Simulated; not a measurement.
# PbCoO3, a composed functional: a self-consistent calculation at fixed positions

Program: an electronic-structure code (development build), plane waves with its own PAW datasets. The cell is a known structure type with other elements put in, at an estimated volume. It was generated, and needn't be a real material.

## Input

Lengths are in Å, energies in eV and positions fractional. Keys for the starting density, mixing and convergence are left out.

```yaml
crystal:
  lattice:
    - [3.83180972, 0.0, 0.0]
    - [0.0, 3.83180972, 0.0]
    - [0.0, 0.0, 4.09519138]
  atoms:
    - { symbol: Pb, position: [0.0, 0.0, 0.0] }
    - { symbol: Co, position: [0.5, 0.5, 0.541], spin: 3.0 }
    - { symbol: O, position: [0.5, 0.5, 0.1148] }
    - { symbol: O, position: [0.5, 0.0, 0.6208] }
    - { symbol: O, position: [0.0, 0.5, 0.6208] }
kpoints:
  mp_grid: { grid: [5, 5, 5], shift: [0, 0, 0] }
magnetization:
  spin_polarized: true
scf:
  occupations: { method: fermi_dirac }
hamiltonian:
  pseudopotentials: { kind: paw }
  xc: { exchange: pbe, correlation: pbe, exx: { coeff: 0.26 } }
basis:
  ecutwfc: 420
```

## Result

- Free energy: -18729.4266 eV per cell, -3745.8853 eV per atom (its zero depends on the PAW datasets)
- Energy extrapolated to zero smearing: -18729.4217 eV per cell
- Valence electrons: 49
- k-points at the start of the run: 18
- Spin: collinear
- Total spin moment of the cell: about 3.6 μB

Electrons near each atom are the smooth valence density's integral over a sphere (radii in Å: Pb 1.40, Co 1.39, O 0.95). The spheres may overlap, only waves up to 11 Å⁻¹ are summed, and the values aren't ionic charges. The spin moments are the program's own, from other spheres that don't overlap.

| Atom | Electrons | Spin moment, μB |
|---|---|---|
| Pb 1 | 11.77 | 0.06 |
| Co 2 | 17.46 | 2.57 |
| O 3 | 5.65 | 0.53 |
| O 4 | 5.68 | 0.04 |
| O 5 | 5.68 | 0.04 |

Long-wave Fourier components of the smooth valence density, as the integral over the cell of the density times exp(-iG·r), in electrons:

| h k l | d, Å | Re | Im |
|---|---|---|---|
| 0 0 1 | 4.095 | -7.59 | 7.20 |
| 0 1 0 | 3.832 | -9.47 | 0.00 |
| 1 0 0 | 3.832 | -9.47 | 0.00 |
| 0 1 1 | 2.798 | 15.2 | -0.19 |
| 0 1 -1 | 2.798 | 15.2 | 0.19 |
| 1 0 1 | 2.798 | 15.2 | -0.19 |
| 1 0 -1 | 2.798 | 15.2 | 0.19 |
| 1 1 0 | 2.709 | 14.1 | 0.00 |
| 1 -1 0 | 2.709 | 14.1 | 0.00 |
| 1 1 1 | 2.260 | 2.95 | -4.59 |
| 1 1 -1 | 2.260 | 2.95 | 4.59 |
| 1 -1 1 | 2.260 | 2.95 | -4.59 |
| 1 -1 -1 | 2.260 | 2.95 | 4.59 |
| 0 0 2 | 2.048 | 13.7 | -14.1 |

This state isn't known to be the ground state. A hybrid can settle in a wrong state on a partly filled d or f shell, so these values are doubtful.
